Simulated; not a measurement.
# NiFe, PBE: a self-consistent calculation at fixed positions

Program: an electronic-structure code (development build), plane waves with its own PAW datasets. The cell is a known structure type with other elements put in, at an estimated volume. It was generated, and needn't be a real material.

## Input

Lengths are in Å, energies in eV and positions fractional. Keys for the starting density, mixing and convergence are left out.

```yaml
crystal:
  lattice:
    - [2.878306, 0.0, 0.0]
    - [0.0, 2.878306, 0.0]
    - [0.0, 0.0, 2.878306]
  atoms:
    - { symbol: Ni, position: [0.0, 0.0, 0.0] }
    - { symbol: Fe, position: [0.5, 0.5, 0.5] }
kpoints:
  mp_grid: { grid: [6, 6, 6], shift: [0.5, 0.5, 0.5] }
magnetization:
  spin_polarized: false
scf:
  occupations: { method: fermi_dirac }
  lower_state_search: "off"
hamiltonian:
  pseudopotentials: { kind: paw }
  xc: pbe
basis:
  ecutwfc: 420
```

## Result

- Free energy: -10319.3609 eV per cell, -5159.6804 eV per atom (its zero depends on the PAW datasets)
- Energy extrapolated to zero smearing: -10319.2754 eV per cell
- Valence electrons: 34
- k-points at the start of the run: 10
- Spin: not polarised

Electrons near each atom are the smooth valence density's integral over a sphere (radii in Å: Ni 1.38, Fe 1.40). The spheres may overlap, only waves up to 11 Å⁻¹ are summed, and the values aren't ionic charges.

| Atom | Electrons |
|---|---|
| Ni 1 | 17.73 |
| Fe 2 | 15.68 |

Long-wave Fourier components of the smooth valence density, as the integral over the cell of the density times exp(-iG·r), in electrons:

| h k l | d, Å | Re | Im |
|---|---|---|---|
| 0 0 1 | 2.878 | 2.17 | 0.00 |
| 0 1 0 | 2.878 | 2.17 | 0.00 |
| 1 0 0 | 2.878 | 2.17 | 0.00 |
| 0 1 1 | 2.035 | 19.1 | 0.00 |
| 0 1 -1 | 2.035 | 19.1 | 0.00 |
| 1 0 1 | 2.035 | 19.1 | 0.00 |
| 1 0 -1 | 2.035 | 19.1 | 0.00 |
| 1 1 0 | 2.035 | 19.1 | 0.00 |
| 1 -1 0 | 2.035 | 19.1 | 0.00 |
| 1 1 1 | 1.662 | 1.95 | 0.00 |
| 1 1 -1 | 1.662 | 1.95 | 0.00 |
| 1 -1 1 | 1.662 | 1.95 | 0.00 |
| 1 -1 -1 | 1.662 | 1.95 | 0.00 |
| 0 0 2 | 1.439 | 13.0 | 0.00 |

This state isn't known to be the ground state. Spin polarisation was switched off, and a magnetic state may lie much lower.
